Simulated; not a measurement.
# Ag4Na2, PBE: a self-consistent calculation at fixed positions

Program: an electronic-structure code (development build), plane waves with its own PAW datasets. The cell is strained, with displaced atoms. It was generated, and needn't be a real material.

## Input

Lengths are in Å, energies in eV and positions fractional. Keys for the starting density, mixing and convergence are left out.

```yaml
crystal:
  lattice:
    - [-0.155003, 3.932471, 3.721277]
    - [4.059953, -0.153646, 3.71992]
    - [4.023216, 3.894377, -0.116909]
  atoms:
    - { symbol: Ag, position: [0.611521, 0.613616, 0.644558] }
    - { symbol: Ag, position: [0.109731, 0.634696, 0.630027] }
    - { symbol: Ag, position: [0.633895, 0.600776, 0.140942] }
    - { symbol: Ag, position: [0.622812, 0.119557, 0.619747] }
    - { symbol: Na, position: [0.994697, 0.000397, 0.005081] }
    - { symbol: Na, position: [0.255714, 0.253157, 0.260522] }
kpoints:
  mp_grid: { grid: [4, 4, 4], shift: [0.5, 0.0, 0.5] }
magnetization:
  spin_polarized: false
scf:
  occupations: { method: fermi_dirac }
  lower_state_search: "off"
hamiltonian:
  pseudopotentials: { kind: paw }
  xc: pbe
basis:
  ecutwfc: 420
```

## Result

- Free energy: -33335.4516 eV per cell, -5555.9086 eV per atom (its zero depends on the PAW datasets)
- Energy extrapolated to zero smearing: -33335.4184 eV per cell
- Valence electrons: 94
- k-points at the start of the run: 32
- Spin: not polarised

Electrons near each atom are the smooth valence density's integral over a sphere (radii in Å: Ag 1.40, Na 1.40). The spheres may overlap, only waves up to 11 Å⁻¹ are summed, and the values aren't ionic charges.

| Atom | Electrons |
|---|---|
| Ag 1 | 18.13 |
| Ag 2 | 18.09 |
| Ag 3 | 18.10 |
| Ag 4 | 18.09 |
| Na 5 | 8.29 |
| Na 6 | 8.30 |

Long-wave Fourier components of the smooth valence density, as its integral over the cell times exp(-iG·r), in electrons:

| h k l | d, Å | Re | Im |
|---|---|---|---|
| 0 1 0 | 4.635 | -16.1 | 13.1 |
| 1 0 0 | 4.632 | -14.4 | 15.6 |
| 0 0 1 | 4.589 | -14.9 | 14.6 |
| 1 1 1 | 4.405 | -13.0 | -15.0 |
| 0 1 1 | 4.114 | -3.96 | 0.42 |
| 1 0 1 | 3.986 | 1.53 | 0.58 |
| 1 1 0 | 3.776 | 2.47 | 0.86 |
| 1 -1 0 | 2.934 | 13.0 | -3.96 |
| 1 0 -1 | 2.826 | 12.8 | 0.79 |
| 1 1 2 | 2.796 | 12.8 | 1.91 |
| 0 1 -1 | 2.784 | 13.0 | -0.55 |
| 1 2 1 | 2.740 | 12.7 | -2.43 |
| 2 1 1 | 2.700 | 12.7 | -2.90 |
| 1 -1 -1 | 2.501 | 21.8 | 20.9 |

This state isn't known to be the ground state.
